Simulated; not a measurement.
# P6Zn6Pr2, PBE: a self-consistent calculation at fixed positions

Program: an electronic-structure code (development build), plane waves with its own PAW datasets. The cell matches entry 1521672 of the Crystallography Open Database, at 1.013 times its volume per atom.

## Input

Lengths are in Å, energies in eV and positions fractional. Keys for the starting density, mixing and convergence are left out.

```yaml
crystal:
  lattice:
    - [2.027569, 3.511851, 0.0]
    - [-2.027569, 3.511851, 0.0]
    - [0.0, 0.0, 20.026633]
  atoms:
    - { symbol: P, position: [0.3333, 0.3334, 0.587] }
    - { symbol: P, position: [0.6666, 0.6667, 0.087] }
    - { symbol: P, position: [0.3333, 0.3334, 0.913] }
    - { symbol: P, position: [0.6667, 0.6667, 0.413] }
    - { symbol: Zn, position: [0.3333, 0.3334, 0.1312] }
    - { symbol: Zn, position: [0.6666, 0.6667, 0.6312] }
    - { symbol: Zn, position: [0.3333, 0.3334, 0.3688] }
    - { symbol: Zn, position: [0.6667, 0.6667, 0.8688] }
    - { symbol: Zn, position: [0.3333, 0.3334, 0.75] }
    - { symbol: Zn, position: [0.6666, 0.6667, 0.25] }
    - { symbol: P, position: [0.3333, 0.3334, 0.25] }
    - { symbol: P, position: [0.6666, 0.6667, 0.75] }
    - { symbol: Pr, position: [0.0, 0.0, 0.0] }
    - { symbol: Pr, position: [0.0, 0.0, 0.5] }
kpoints:
  mp_grid: { grid: [5, 5, 1], shift: [0.0, 0.0, 0.0] }
magnetization:
  spin_polarized: false
scf:
  occupations: { method: fermi_dirac }
  lower_state_search: "off"
hamiltonian:
  pseudopotentials: { kind: paw }
  xc: pbe
basis:
  ecutwfc: 420
```

## Result

- Free energy: -38324.9808 eV per cell, -2737.4986 eV per atom (its zero depends on the PAW datasets)
- Energy extrapolated to zero smearing: -38324.5215 eV per cell
- Valence electrons: 128
- k-points at the start of the run: 13
- Spin: not polarised

Electrons near each atom are the smooth valence density's integral over a sphere (radii in Å: P 1.39, Zn 1.40, Pr 1.40). The spheres may overlap, only waves up to 11 Å⁻¹ are summed, and the values aren't ionic charges.

| Atom | Electrons |
|---|---|
| P 1 | 4.61 |
| P 2 | 4.61 |
| P 3 | 4.61 |
| P 4 | 4.61 |
| Zn 5 | 11.27 |
| Zn 6 | 11.27 |
| Zn 7 | 11.27 |
| Zn 8 | 11.27 |
| Zn 9 | 11.36 |
| Zn 10 | 11.36 |
| P 11 | 4.69 |
| P 12 | 4.69 |
| Pr 13 | 10.42 |
| Pr 14 | 10.42 |

Long-wave Fourier components of the smooth valence density, as its integral over the cell times exp(-iG·r), in electrons:

| h k l | d, Å | Re | Im |
|---|---|---|---|
| 0 0 2 | 10.013 | -3.67 | 0.00 |
| 0 0 4 | 5.007 | -2.57 | 0.00 |
| 0 1 0 | 3.512 | -21.0 | 0.01 |
| 1 0 0 | 3.512 | -21.0 | -0.01 |
| 1 1 0 | 3.512 | -21.0 | 0.00 |
| 0 1 1 | 3.459 | -7.16 | 0.00 |
| 0 1 -1 | 3.459 | 7.16 | 0.00 |
| 1 0 1 | 3.459 | -7.16 | 0.00 |
| 1 0 -1 | 3.459 | 7.16 | 0.00 |
| 1 1 1 | 3.459 | 7.15 | 0.00 |
| 1 1 -1 | 3.459 | -7.16 | 0.00 |
| 0 0 6 | 3.338 | -10.1 | 0.00 |
| 0 1 2 | 3.314 | 23.0 | 0.00 |
| 0 1 -2 | 3.314 | 23.0 | 0.00 |

This state isn't known to be the ground state.
